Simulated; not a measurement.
# HoB2Co3Cr2Ce2S4O2, PBEsol: a self-consistent calculation at fixed positions

Program: an electronic-structure code (development build), plane waves with its own PAW datasets. The cell is a stack of two films. It was generated, and needn't be a real material.

## Input

Lengths are in Å, energies in eV and positions fractional. Keys for the starting density, mixing and convergence are left out.

```yaml
crystal:
  lattice:
    - [4.30809, 0.112371, 0.023598]
    - [-2.293916, -5.660567, -0.019571]
    - [0.055633, 0.01472, 10.925607]
  atoms:
    - { symbol: Ho, position: [0.461269, 0.437919, 0.05055] }
    - { symbol: B, position: [0.804624, 0.222853, 0.140752] }
    - { symbol: B, position: [0.270098, 0.973652, 0.213302] }
    - { symbol: Co, position: [0.948943, 0.938153, 0.058288] }
    - { symbol: Co, position: [0.4762, 0.954901, 0.053804] }
    - { symbol: Co, position: [0.04292, 0.597689, 0.17755] }
    - { symbol: Cr, position: [0.813059, 0.801261, 0.546386] }
    - { symbol: Cr, position: [0.36876, 0.790454, 0.856406] }
    - { symbol: Ce, position: [0.142786, 0.303615, 0.746193] }
    - { symbol: Ce, position: [0.629143, 0.342393, 0.370108] }
    - { symbol: S, position: [0.877238, 0.718071, 0.72795] }
    - { symbol: S, position: [0.926961, 0.880958, 0.342201] }
    - { symbol: O, position: [0.552662, 0.143302, 0.847655] }
    - { symbol: O, position: [0.216196, 0.485809, 0.911471] }
    - { symbol: S, position: [0.538745, 0.08896, 0.580178] }
    - { symbol: S, position: [0.267102, 0.560927, 0.520841] }
kpoints:
  mp_grid: { grid: [5, 3, 2], shift: [0.0, 0.0, 0.0] }
magnetization:
  spin_polarized: false
scf:
  occupations: { method: fermi_dirac, width: 0.0231 }
  lower_state_search: "off"
hamiltonian:
  pseudopotentials: { kind: paw }
  xc: pbesol
basis:
  ecutwfc: 420
```

## Result

- Free energy: -51122.7223 eV per cell, -3195.1701 eV per atom (its zero depends on the PAW datasets)
- Energy extrapolated to zero smearing: -51122.6704 eV per cell
- Valence electrons: 166
- k-points at the start of the run: 16
- Spin: not polarised

Electrons near each atom are the smooth valence density's integral over a sphere (radii in Å: Ho 1.40, B 1.15, Co 1.39, Cr 1.40, Ce 1.40, S 1.32, O 0.95). The spheres may overlap, only waves up to 11 Å⁻¹ are summed, and the values aren't ionic charges.

| Atom | Electrons |
|---|---|
| Ho 1 | 19.33 |
| B 2 | 2.73 |
| B 3 | 2.87 |
| Co 4 | 17.02 |
| Co 5 | 17.49 |
| Co 6 | 16.80 |
| Cr 7 | 13.72 |
| Cr 8 | 13.84 |
| Ce 9 | 9.40 |
| Ce 10 | 9.33 |
| S 11 | 5.46 |
| S 12 | 5.40 |
| O 13 | 5.53 |
| O 14 | 5.85 |
| S 15 | 5.30 |
| S 16 | 5.37 |

Long-wave Fourier components of the smooth valence density, as its integral over the cell times exp(-iG·r), in electrons:

| h k l | d, Å | Re | Im |
|---|---|---|---|
| 0 0 1 | 10.925 | 41.5 | -7.86 |
| 0 1 0 | 5.599 | 1.78 | 20.3 |
| 0 0 2 | 5.463 | 25.4 | -24.9 |
| 0 1 -1 | 4.987 | 3.36 | -3.52 |
| 0 1 1 | 4.978 | 5.81 | 7.47 |
| 1 -1 0 | 4.088 | -0.36 | -3.08 |
| 1 0 0 | 3.950 | -7.37 | -5.44 |
| 0 1 -2 | 3.914 | 3.85 | 10.8 |
| 0 1 2 | 3.905 | 22.6 | 3.01 |
| 1 -1 1 | 3.842 | -26.1 | 8.05 |
| 1 -1 -1 | 3.815 | 8.94 | 4.01 |
| 1 0 1 | 3.725 | -7.00 | -31.5 |
| 1 0 -1 | 3.705 | -22.1 | -10.7 |
| 0 0 3 | 3.642 | -8.91 | -23.3 |

This state isn't known to be the ground state.
